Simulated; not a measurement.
# AuGd2Ge4Al6, PBE: a self-consistent calculation at fixed positions

Program: an electronic-structure code (development build), plane waves with its own PAW datasets. The cell is a known structure type with other elements put in, then strained and with its atoms displaced. It was generated, and needn't be a real material.

## Input

Lengths are in Å, energies in eV and positions fractional. Keys for the starting density, mixing and convergence are left out.

```yaml
crystal:
  lattice:
    - [4.40769, -0.055622, -0.08824]
    - [-2.252015, 3.734826, 0.071595]
    - [-2.576343, 1.391635, 18.12745]
  atoms:
    - { symbol: Au, position: [0.000433, 0.991396, 0.998166] }
    - { symbol: Gd, position: [0.439399, 0.564494, 0.305446] }
    - { symbol: Gd, position: [0.560555, 0.445611, 0.702883] }
    - { symbol: Ge, position: [0.133061, 0.850671, 0.406671] }
    - { symbol: Ge, position: [0.853503, 0.149725, 0.593131] }
    - { symbol: Ge, position: [0.766985, 0.289219, 0.202878] }
    - { symbol: Ge, position: [0.2806, 0.745947, 0.80041] }
    - { symbol: Al, position: [0.798037, 0.196087, 0.442609] }
    - { symbol: Al, position: [0.19183, 0.804584, 0.553822] }
    - { symbol: Al, position: [0.671672, 0.301028, 0.049935] }
    - { symbol: Al, position: [0.295751, 0.666743, 0.950302] }
    - { symbol: Al, position: [0.054662, 0.949089, 0.154839] }
    - { symbol: Al, position: [0.913971, 0.02485, 0.843434] }
kpoints:
  mp_grid: { grid: [5, 5, 1], shift: [0.0, 0.5, 0.0] }
magnetization:
  spin_polarized: false
scf:
  occupations: { method: fermi_dirac }
  lower_state_search: "off"
hamiltonian:
  pseudopotentials: { kind: paw }
  xc: pbe
basis:
  ecutwfc: 420
```

## Result

- Free energy: -52209.7732 eV per cell, -4016.1364 eV per atom (its zero depends on the PAW datasets)
- Energy extrapolated to zero smearing: -52208.8506 eV per cell
- Valence electrons: 129
- k-points at the start of the run: 13
- Spin: not polarised

Electrons near each atom are the smooth valence density's integral over a sphere (radii in Å: Au 1.40, Gd 1.40, Ge 1.40, Al 1.40). The spheres may overlap, only waves up to 11 Å⁻¹ are summed, and the values aren't ionic charges.

| Atom | Electrons |
|---|---|
| Au 1 | 18.03 |
| Gd 2 | 15.84 |
| Gd 3 | 15.83 |
| Ge 4 | 13.14 |
| Ge 5 | 13.07 |
| Ge 6 | 13.03 |
| Ge 7 | 13.09 |
| Al 8 | 2.02 |
| Al 9 | 2.00 |
| Al 10 | 1.97 |
| Al 11 | 2.00 |
| Al 12 | 1.91 |
| Al 13 | 1.96 |

Long-wave Fourier components of the smooth valence density, as its integral over the cell times exp(-iG·r), in electrons:

| h k l | d, Å | Re | Im |
|---|---|---|---|
| 0 0 1 | 18.062 | -3.88 | 0.36 |
| 0 0 2 | 9.031 | -14.1 | 2.34 |
| 0 0 3 | 6.021 | 23.0 | -0.90 |
| 0 0 4 | 4.516 | 13.7 | -0.51 |
| 1 -1 -1 | 3.830 | 7.53 | -1.42 |
| 1 -1 0 | 3.769 | 3.69 | 0.37 |
| 1 0 0 | 3.729 | 5.44 | 0.78 |
| 1 -1 -2 | 3.725 | 7.66 | -2.74 |
| 1 0 -1 | 3.723 | 5.74 | 3.04 |
| 0 1 0 | 3.694 | 2.41 | 1.85 |
| 0 1 1 | 3.679 | 6.04 | 2.55 |
| 0 0 5 | 3.612 | 32.4 | 2.97 |
| 1 0 1 | 3.585 | 11.5 | -3.94 |
| 1 0 -2 | 3.569 | 4.69 | 1.27 |

This state isn't known to be the ground state.
